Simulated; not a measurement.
# Br4TiNbZr, PBE: a self-consistent calculation at fixed positions

Program: an electronic-structure code (development build), plane waves with its own PAW datasets. The cell is a crystal's, with a point defect. It was generated, and needn't be a real material.

## Input

Lengths are in Å, energies in eV and positions fractional. Keys for the starting density, mixing and convergence are left out.

```yaml
crystal:
  lattice:
    - [0.018041, -0.016684, 6.218155]
    - [3.872074, -3.929307, 3.130364]
    - [3.776558, 3.851831, -3.108246]
  atoms:
    - { symbol: Br, position: [0.299876, 0.054824, 0.576484] }
    - { symbol: Br, position: [0.311285, 0.399719, 0.026214] }
    - { symbol: Br, position: [0.711387, 0.956395, 0.399545] }
    - { symbol: Br, position: [0.673197, 0.633705, 0.031413] }
    - { symbol: Ti, position: [0.760481, 0.445009, 0.470757] }
    - { symbol: Nb, position: [0.281133, 0.461276, 0.509246] }
    - { symbol: Zr, position: [0.996124, 0.036585, 0.967688] }
kpoints:
  mp_grid: { grid: [4, 3, 4], shift: [0.0, 0.5, 0.5] }
magnetization:
  spin_polarized: false
scf:
  occupations: { method: fermi_dirac }
  lower_state_search: "off"
hamiltonian:
  pseudopotentials: { kind: paw }
  xc: pbe
total_charge: -2
basis:
  ecutwfc: 420
```

## Result

- Free energy: -22347.0030 eV per cell, -3192.4290 eV per atom (its zero depends on the PAW datasets)
- Energy extrapolated to zero smearing: -22346.7971 eV per cell
- Valence electrons: 67
- k-points at the start of the run: 24
- Spin: not polarised

Electrons near each atom are the smooth valence density's integral over a sphere (radii in Å: Br 1.40, Ti 1.40, Nb 1.40, Zr 1.40). The spheres may overlap, only waves up to 11 Å⁻¹ are summed, and the values aren't ionic charges.

| Atom | Electrons |
|---|---|
| Br 1 | 6.21 |
| Br 2 | 6.15 |
| Br 3 | 6.20 |
| Br 4 | 6.17 |
| Ti 5 | 10.67 |
| Nb 6 | 11.23 |
| Zr 7 | 9.91 |

Long-wave Fourier components of the smooth valence density, as its integral over the cell times exp(-iG·r), in electrons:

| h k l | d, Å | Re | Im |
|---|---|---|---|
| 0 1 0 | 5.503 | -8.29 | -7.72 |
| 0 0 1 | 5.394 | -9.70 | -1.88 |
| 1 1 -1 | 4.866 | 5.67 | -4.22 |
| 1 0 0 | 4.841 | 0.58 | 0.09 |
| 1 1 0 | 4.838 | 2.42 | -0.62 |
| 1 0 -1 | 4.811 | 0.73 | -1.71 |
| 0 1 -1 | 3.882 | 9.52 | 1.22 |
| 0 1 1 | 3.824 | 12.3 | 7.20 |
| 2 1 -1 | 3.109 | 3.02 | -1.93 |
| 1 2 -1 | 3.053 | 12.5 | -4.07 |
| 1 -1 0 | 3.034 | 11.2 | 1.84 |
| 1 2 0 | 3.032 | 3.47 | -3.51 |
| 1 -1 -1 | 3.012 | 9.24 | 2.08 |
| 1 1 -2 | 3.008 | 4.24 | -5.00 |

This state isn't known to be the ground state.
